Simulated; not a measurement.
# Cl2O12N2, PBE: a self-consistent calculation at fixed positions

Program: an electronic-structure code (development build), plane waves with its own PAW datasets. The cell is disordered. It was generated, and needn't be a real material.

## Input

Lengths are in Å, energies in eV and positions fractional. Keys for the starting density, mixing and convergence are left out.

```yaml
crystal:
  lattice:
    - [5.033814, 0.001728, -0.385651]
    - [-0.611125, 6.668586, 0.544639]
    - [-0.662992, -1.019409, 7.133532]
  atoms:
    - { symbol: Cl, position: [0.347369, 0.951861, 0.338016] }
    - { symbol: Cl, position: [0.179494, 0.245635, 0.609933] }
    - { symbol: O, position: [0.71796, 0.097962, 0.719466] }
    - { symbol: O, position: [0.83291, 0.125251, 0.286531] }
    - { symbol: O, position: [0.34562, 0.026836, 0.899499] }
    - { symbol: O, position: [0.628456, 0.380122, 0.110971] }
    - { symbol: "N", position: [0.708573, 0.448997, 0.691908] }
    - { symbol: "N", position: [0.086333, 0.398665, 0.943546] }
    - { symbol: O, position: [0.600713, 0.594392, 0.381666] }
    - { symbol: O, position: [0.775637, 0.911623, 0.003591] }
    - { symbol: O, position: [0.905781, 0.879115, 0.517079] }
    - { symbol: O, position: [0.242045, 0.328675, 0.261773] }
    - { symbol: O, position: [0.167502, 0.608727, 0.474189] }
    - { symbol: O, position: [0.065964, 0.719437, 0.802161] }
    - { symbol: O, position: [0.41534, 0.68134, 0.067835] }
    - { symbol: O, position: [0.530024, 0.764389, 0.706455] }
kpoints:
  mp_grid: { grid: [4, 3, 3], shift: [0.5, 0.5, 0.0] }
magnetization:
  spin_polarized: false
scf:
  occupations: { method: fermi_dirac }
  lower_state_search: "off"
hamiltonian:
  pseudopotentials: { kind: paw }
  xc: pbe
basis:
  ecutwfc: 420
```

## Result

- Free energy: -9660.2462 eV per cell, -603.7654 eV per atom (its zero depends on the PAW datasets)
- Energy extrapolated to zero smearing: -9659.8040 eV per cell
- Valence electrons: 96
- k-points at the start of the run: 18
- Spin: not polarised

Electrons near each atom are the smooth valence density's integral over a sphere (radii in Å: Cl 1.28, O 0.95, N 1.02). The spheres may overlap, only waves up to 11 Å⁻¹ are summed, and the values aren't ionic charges.

| Atom | Electrons |
|---|---|
| Cl 1 | 5.73 |
| Cl 2 | 5.74 |
| O 3 | 5.05 |
| O 4 | 5.04 |
| O 5 | 5.03 |
| O 6 | 5.02 |
| N 7 | 3.92 |
| N 8 | 3.90 |
| O 9 | 5.01 |
| O 10 | 5.00 |
| O 11 | 5.03 |
| O 12 | 5.04 |
| O 13 | 5.03 |
| O 14 | 5.02 |
| O 15 | 5.02 |
| O 16 | 5.02 |

Long-wave Fourier components of the smooth valence density, as its integral over the cell times exp(-iG·r), in electrons:

| h k l | d, Å | Re | Im |
|---|---|---|---|
| 0 0 1 | 7.118 | -3.36 | 2.79 |
| 0 1 0 | 6.671 | 2.24 | 4.44 |
| 0 1 -1 | 5.044 | 6.82 | -5.94 |
| 1 0 0 | 4.949 | -4.39 | -0.38 |
| 0 1 1 | 4.708 | -5.24 | 2.02 |
| 1 0 -1 | 4.439 | -2.85 | -3.77 |
| 1 -1 0 | 4.195 | 1.77 | 10.3 |
| 1 -1 -1 | 3.789 | -8.89 | 6.72 |
| 1 1 0 | 3.786 | 2.15 | 1.19 |
| 1 0 1 | 3.770 | -8.58 | 5.28 |
| 1 1 -1 | 3.609 | 1.12 | 5.59 |
| 0 0 2 | 3.559 | -2.51 | 2.25 |
| 1 -1 1 | 3.462 | -1.69 | -6.71 |
| 0 2 0 | 3.336 | -0.13 | 0.74 |

This state isn't known to be the ground state.
